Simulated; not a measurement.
# NiO3Bi, r2SCAN: a self-consistent calculation at fixed positions

Program: an electronic-structure code (development build), plane waves with its own PAW datasets. The cell is a known structure type with other elements put in, at an estimated volume. It was generated, and needn't be a real material.

## Input

Lengths are in Å, energies in eV and positions fractional. Keys for the starting density, mixing and convergence are left out.

```yaml
crystal:
  lattice:
    - [3.78036024, 0.0, 0.0]
    - [0.0, 3.78036024, 0.0]
    - [0.0, 0.0, 3.78036024]
  atoms:
    - { symbol: Ni, position: [0.0, 0.0, 0.0], spin: 2.0 }
    - { symbol: O, position: [0.5, 0.0, 0.0] }
    - { symbol: O, position: [0.0, 0.5, 0.0] }
    - { symbol: O, position: [0.0, 0.0, 0.5] }
    - { symbol: Bi, position: [0.5, 0.5, 0.5] }
kpoints:
  mp_grid: { grid: [5, 5, 5], shift: [0.5, 0.5, 0.5] }
magnetization:
  spin_polarized: true
scf:
  occupations: { method: gaussian, width: 0.0111 }
hamiltonian:
  pseudopotentials: { kind: paw }
  xc: r2scan
basis:
  ecutwfc: 500
```

## Result

- Free energy: -19959.4456 eV per cell, -3991.8891 eV per atom (its zero depends on the PAW datasets)
- Energy extrapolated to zero smearing: -19959.4454 eV per cell
- Valence electrons: 51
- k-points at the start of the run: 63 (the crystal's symmetry wasn't imposed)
- Spin: collinear
- Total spin moment of the cell: about 1.0 μB

Electrons near each atom are the smooth valence density's integral over a sphere (radii in Å: Ni 1.38, O 0.95, Bi 1.40). The spheres may overlap, only waves up to 11 Å⁻¹ are summed, and the values aren't ionic charges. The spin moments are the program's own, from other spheres that don't overlap.

| Atom | Electrons | Spin moment, μB |
|---|---|---|
| Ni 1 | 18.91 | 0.98 |
| O 2 | 5.70 | -0.01 |
| O 3 | 5.70 | -0.01 |
| O 4 | 5.71 | -0.01 |
| Bi 5 | 12.39 | 0.00 |

Long-wave Fourier components of the smooth valence density, as the integral over the cell of the density times exp(-iG·r), in electrons:

| h k l | d, Å | Re | Im |
|---|---|---|---|
| 0 0 1 | 3.780 | 10.2 | 0.00 |
| 0 1 0 | 3.780 | 10.2 | 0.00 |
| 1 0 0 | 3.780 | 10.2 | 0.00 |
| 0 1 1 | 2.673 | 15.3 | 0.00 |
| 0 1 -1 | 2.673 | 15.3 | 0.00 |
| 1 0 1 | 2.673 | 15.3 | 0.00 |
| 1 0 -1 | 2.673 | 15.3 | 0.00 |
| 1 1 0 | 2.673 | 15.3 | 0.00 |
| 1 -1 0 | 2.673 | 15.3 | 0.00 |
| 1 1 1 | 2.183 | -4.21 | 0.00 |
| 1 1 -1 | 2.183 | -4.21 | 0.00 |
| 1 -1 1 | 2.183 | -4.21 | 0.00 |
| 1 -1 -1 | 2.183 | -4.21 | 0.00 |
| 0 0 2 | 1.890 | 22.3 | 0.00 |

This state isn't known to be the ground state.
